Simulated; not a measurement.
# Ba2Ta3Na4, a composed functional: a self-consistent calculation at fixed positions

Program: an electronic-structure code (development build), plane waves with its own PAW datasets. The cell is a crystal's, with a point defect. It was generated, and needn't be a real material.

## Input

Lengths are in Å, energies in eV and positions fractional. Keys for the starting density, mixing and convergence are left out.

```yaml
crystal:
  lattice:
    - [4.651659, -0.000672, 0.022159]
    - [-0.000672, 4.602358, -0.07234]
    - [0.051834, -0.169219, 10.869984]
  atoms:
    - { symbol: Ba, position: [0.263991, 0.239415, 0.751433] }
    - { symbol: Ba, position: [0.742259, 0.781197, 0.261956] }
    - { symbol: Ta, position: [0.782078, 0.704252, 0.874057] }
    - { symbol: Ta, position: [0.775977, 0.236111, 0.496761] }
    - { symbol: Ta, position: [0.256199, 0.75477, 0.501818] }
    - { symbol: Na, position: [0.240006, 0.209021, 0.37486] }
    - { symbol: Na, position: [0.782099, 0.741227, 0.628928] }
    - { symbol: Na, position: [0.795442, 0.224408, 0.011839] }
    - { symbol: Na, position: [0.245405, 0.731468, 0.002422] }
kpoints:
  mp_grid: { grid: [4, 4, 2], shift: [0.5, 0.5, 0.0] }
magnetization:
  spin_polarized: false
scf:
  occupations: { method: fermi_dirac, width: 0.0223 }
  lower_state_search: "off"
hamiltonian:
  pseudopotentials: { kind: paw }
  xc: { exchange: r2scan, correlation: pbe }
basis:
  ecutwfc: 500
```

## Result

- Free energy: -47692.1063 eV per cell, -5299.1229 eV per atom (its zero depends on the PAW datasets)
- Energy extrapolated to zero smearing: -47692.0962 eV per cell
- Valence electrons: 95
- k-points at the start of the run: 16
- Spin: not polarised

Electrons near each atom are the smooth valence density's integral over a sphere (radii in Å: Ba 1.40, Ta 1.40, Na 1.40). The spheres may overlap, only waves up to 11 Å⁻¹ are summed, and the values aren't ionic charges.

| Atom | Electrons |
|---|---|
| Ba 1 | 7.47 |
| Ba 2 | 7.45 |
| Ta 3 | 11.08 |
| Ta 4 | 11.02 |
| Ta 5 | 11.01 |
| Na 6 | 8.82 |
| Na 7 | 8.85 |
| Na 8 | 8.51 |
| Na 9 | 8.53 |

Long-wave Fourier components of the smooth valence density, as its integral over the cell times exp(-iG·r), in electrons:

| h k l | d, Å | Re | Im |
|---|---|---|---|
| 0 0 1 | 10.866 | -11.4 | 8.07 |
| 0 0 2 | 5.433 | 22.5 | 10.5 |
| 1 0 0 | 4.652 | 6.74 | 8.77 |
| 0 1 0 | 4.601 | 1.88 | 9.28 |
| 1 0 1 | 4.291 | -3.84 | 7.44 |
| 0 1 -1 | 4.285 | 2.54 | 9.88 |
| 1 0 -1 | 4.261 | 6.06 | 4.19 |
| 0 1 1 | 4.190 | -10.1 | 1.43 |
| 0 0 3 | 3.622 | 4.10 | 2.80 |
| 0 1 -2 | 3.566 | -5.35 | -0.09 |
| 1 0 2 | 3.550 | 9.78 | -0.43 |
| 1 0 -2 | 3.517 | -2.39 | -1.06 |
| 0 1 2 | 3.458 | 5.75 | 0.00 |
| 1 -1 0 | 3.271 | 0.45 | -0.74 |

This state isn't known to be the ground state.
